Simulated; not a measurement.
# Lu2O6B, r2SCAN: a self-consistent calculation at fixed positions

Program: an electronic-structure code (development build), plane waves with its own PAW datasets. The cell is a crystal's, with a point defect. It was generated, and needn't be a real material.

## Input

Lengths are in Å, energies in eV and positions fractional. Keys for the starting density, mixing and convergence are left out.

```yaml
crystal:
  lattice:
    - [2.588927, 4.337684, 0.031142]
    - [-2.460968, 4.263807, -0.07955]
    - [-2.381924, 1.365912, 5.531202]
  atoms:
    - { symbol: Lu, position: [0.996618, 0.024631, 0.983319] }
    - { symbol: Lu, position: [0.484166, 0.006349, 0.514502] }
    - { symbol: O, position: [0.983164, 0.778944, 0.767352] }
    - { symbol: O, position: [0.242155, 0.220681, 0.73909] }
    - { symbol: O, position: [0.519283, 0.503009, 0.740522] }
    - { symbol: O, position: [0.028338, 0.245434, 0.237504] }
    - { symbol: O, position: [0.756259, 0.770913, 0.232338] }
    - { symbol: O, position: [0.44742, 0.497378, 0.256281] }
    - { symbol: B, position: [0.743773, 0.509366, 0.257819] }
kpoints:
  mp_grid: { grid: [4, 5, 3], shift: [0.0, 0.5, 0.5] }
magnetization:
  spin_polarized: false
scf:
  occupations: { method: cold, width: 0.0127 }
  lower_state_search: "off"
hamiltonian:
  pseudopotentials: { kind: paw }
  xc: r2scan
basis:
  ecutwfc: 500
```

## Result

- Free energy: -33059.3300 eV per cell, -3673.2589 eV per atom (its zero depends on the PAW datasets)
- Energy extrapolated to zero smearing: -33059.3299 eV per cell
- Valence electrons: 89
- k-points at the start of the run: 31
- Spin: not polarised

Electrons near each atom are the smooth valence density's integral over a sphere (radii in Å: Lu 1.40, O 0.95, B 1.15). The spheres may overlap, only waves up to 11 Å⁻¹ are summed, and the values aren't ionic charges.

| Atom | Electrons |
|---|---|
| Lu 1 | 22.90 |
| Lu 2 | 22.87 |
| O 3 | 5.44 |
| O 4 | 5.52 |
| O 5 | 5.41 |
| O 6 | 5.82 |
| O 7 | 5.95 |
| O 8 | 5.74 |
| B 9 | 5.05 |

Long-wave Fourier components of the smooth valence density, as its integral over the cell times exp(-iG·r), in electrons:

| h k l | d, Å | Re | Im |
|---|---|---|---|
| 0 0 1 | 5.590 | 0.62 | 1.96 |
| 1 0 0 | 4.298 | 0.73 | -1.32 |
| 1 1 0 | 4.177 | -0.75 | -4.77 |
| 0 1 1 | 4.118 | 0.77 | 5.47 |
| 0 1 0 | 3.892 | 29.4 | -3.72 |
| 1 0 -1 | 3.852 | 31.7 | 3.00 |
| 1 1 1 | 3.807 | 30.6 | 0.66 |
| 1 0 1 | 3.088 | 43.0 | 3.06 |
| 1 1 -1 | 3.020 | 39.1 | -2.45 |
| 0 1 2 | 2.937 | 39.7 | -2.71 |
| 0 0 2 | 2.795 | 6.14 | -0.92 |
| 0 1 -1 | 2.701 | 0.10 | -6.17 |
| 1 1 2 | 2.629 | -1.11 | 5.18 |
| 1 0 -2 | 2.629 | -0.30 | -7.62 |

This state isn't known to be the ground state.
